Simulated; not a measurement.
# O7Hg2P2, PBE: a self-consistent calculation at fixed positions

Program: an electronic-structure code (development build), plane waves with its own PAW datasets. The cell is a known structure type with other elements put in, then strained and with its atoms displaced. It was generated, and needn't be a real material.

## Input

Lengths are in Å, energies in eV and positions fractional. Keys for the starting density, mixing and convergence are left out.

```yaml
crystal:
  lattice:
    - [3.469252, 4.705411, -0.207759]
    - [3.653549, -4.847823, 0.245816]
    - [1.043542, 0.212796, -4.777154]
  atoms:
    - { symbol: O, position: [0.997597, 0.998197, 0.000664] }
    - { symbol: O, position: [0.389008, 0.09412, 0.283514] }
    - { symbol: O, position: [0.916589, 0.615155, 0.700318] }
    - { symbol: O, position: [0.618214, 0.924257, 0.712546] }
    - { symbol: O, position: [0.078269, 0.396432, 0.293876] }
    - { symbol: Hg, position: [0.30827, 0.68861, 0.491491] }
    - { symbol: Hg, position: [0.699549, 0.31338, 0.490171] }
    - { symbol: P, position: [0.210901, 0.214044, 0.100732] }
    - { symbol: P, position: [0.784108, 0.787882, 0.894584] }
    - { symbol: O, position: [0.391375, 0.394318, 0.769524] }
    - { symbol: O, position: [0.614997, 0.613312, 0.228124] }
kpoints:
  mp_grid: { grid: [4, 3, 4], shift: [0.5, 0.0, 0.0] }
magnetization:
  spin_polarized: false
scf:
  occupations: { method: fermi_dirac }
  lower_state_search: "off"
hamiltonian:
  pseudopotentials: { kind: paw }
  xc: pbe
basis:
  ecutwfc: 420
```

## Result

- Free energy: -33103.9240 eV per cell, -3009.4476 eV per atom (its zero depends on the PAW datasets)
- Energy extrapolated to zero smearing: -33103.9188 eV per cell
- Valence electrons: 92
- k-points at the start of the run: 24
- Spin: not polarised

Electrons near each atom are the smooth valence density's integral over a sphere (radii in Å: O 0.95, Hg 1.40, P 1.39). The spheres may overlap, only waves up to 11 Å⁻¹ are summed, and the values aren't ionic charges.

| Atom | Electrons |
|---|---|
| O 1 | 5.83 |
| O 2 | 5.57 |
| O 3 | 5.68 |
| O 4 | 5.57 |
| O 5 | 5.67 |
| Hg 6 | 18.48 |
| Hg 7 | 18.50 |
| P 8 | 6.04 |
| P 9 | 6.24 |
| O 10 | 5.57 |
| O 11 | 5.60 |

Long-wave Fourier components of the smooth valence density, as its integral over the cell times exp(-iG·r), in electrons:

| h k l | d, Å | Re | Im |
|---|---|---|---|
| 0 1 0 | 5.780 | -13.7 | 0.11 |
| 1 0 0 | 5.465 | -11.5 | 0.91 |
| 0 0 1 | 4.766 | -26.3 | -1.87 |
| 1 -1 0 | 4.757 | -9.33 | 0.30 |
| 1 0 1 | 4.065 | 6.55 | 0.07 |
| 0 1 1 | 3.909 | 8.83 | 0.88 |
| 1 -1 1 | 3.541 | 31.0 | 1.22 |
| 0 1 -1 | 3.482 | 22.2 | -1.10 |
| 1 1 0 | 3.479 | 11.7 | 0.13 |
| 1 0 -1 | 3.253 | 18.5 | -0.71 |
| 1 -1 -1 | 3.216 | 30.1 | -1.48 |
| 1 1 1 | 3.144 | -31.7 | -0.38 |
| 1 -2 0 | 2.952 | 19.6 | -0.53 |
| 0 2 0 | 2.890 | -7.79 | -0.33 |

This state isn't known to be the ground state.
